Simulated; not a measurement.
# Tm2In6, PBE: a self-consistent calculation at fixed positions

Program: an electronic-structure code (development build), plane waves with its own PAW datasets. The cell matches entry 1538914 of the Crystallography Open Database, at 0.980 times its volume per atom.

## Input

Lengths are in Å, energies in eV and positions fractional. Keys for the starting density, mixing and convergence are left out.

```yaml
crystal:
  lattice:
    - [4.42563442, 4.42563442, 0.0]
    - [0.0, 4.42563442, 4.42563442]
    - [4.42563442, 0.0, 4.42563442]
  atoms:
    - { symbol: Tm, position: [0.0, 0.0, 0.0] }
    - { symbol: Tm, position: [0.5, 0.5, 0.5] }
    - { symbol: In, position: [0.0, 0.5, 0.0] }
    - { symbol: In, position: [0.5, 0.0, 0.5] }
    - { symbol: In, position: [0.0, 0.0, 0.5] }
    - { symbol: In, position: [0.5, 0.5, 0.0] }
    - { symbol: In, position: [0.0, 0.5, 0.5] }
    - { symbol: In, position: [0.5, 0.0, 0.0] }
kpoints:
  mp_grid: { grid: [4, 4, 4], shift: [0.0, 0.0, 0.0] }
magnetization:
  spin_polarized: true
scf:
  occupations: { method: cold, width: 0.1374 }
hamiltonian:
  pseudopotentials: { kind: paw }
  xc: pbe
basis:
  ecutwfc: 420
```

## Result

- Free energy: -59412.3495 eV per cell, -7426.5437 eV per atom (its zero depends on the PAW datasets)
- Energy extrapolated to zero smearing: -59412.3273 eV per cell
- Valence electrons: 124
- k-points at the start of the run: 36 (the crystal's symmetry wasn't imposed)
- Spin: collinear
- Total spin moment of the cell: about 2.4 μB

Electrons near each atom are the smooth valence density's integral over a sphere (radii in Å: Tm 1.40, In 1.40). The spheres may overlap, only waves up to 11 Å⁻¹ are summed, and the values aren't ionic charges. The spin moments are the program's own, from other spheres that don't overlap.

| Atom | Electrons | Spin moment, μB |
|---|---|---|
| Tm 1 | 21.00 | 1.30 |
| Tm 2 | 21.00 | 1.30 |
| In 3 | 11.65 | -0.02 |
| In 4 | 11.65 | -0.02 |
| In 5 | 11.65 | -0.02 |
| In 6 | 11.65 | -0.02 |
| In 7 | 11.65 | -0.02 |
| In 8 | 11.65 | -0.02 |

Long-wave Fourier components of the smooth valence density, as its integral over the cell times exp(-iG·r), in electrons:

| h k l | d, Å | Re | Im |
|---|---|---|---|
| 0 1 1 | 4.426 | 18.0 | 0.00 |
| 1 0 1 | 4.426 | 18.0 | 0.00 |
| 1 1 0 | 4.426 | 18.0 | 0.00 |
| 1 2 1 | 3.129 | 16.4 | 0.00 |
| 2 1 1 | 3.129 | 16.4 | 0.00 |
| 0 1 -1 | 3.129 | 16.4 | 0.00 |
| 1 0 -1 | 3.129 | 16.4 | 0.00 |
| 1 1 2 | 3.129 | 16.4 | 0.00 |
| 1 -1 0 | 3.129 | 16.4 | 0.00 |
| 0 0 2 | 2.555 | 66.9 | 0.00 |
| 0 2 0 | 2.555 | 66.9 | 0.00 |
| 2 0 0 | 2.555 | 66.9 | 0.00 |
| 2 2 2 | 2.555 | 66.9 | 0.00 |
| 0 2 2 | 2.213 | 57.9 | 0.00 |

A later search on this cell and these settings reached a state 1.7 meV per atom lower, so the state above isn't the ground state. An open f shell has many self-consistent states, and a run often ends in a higher one.
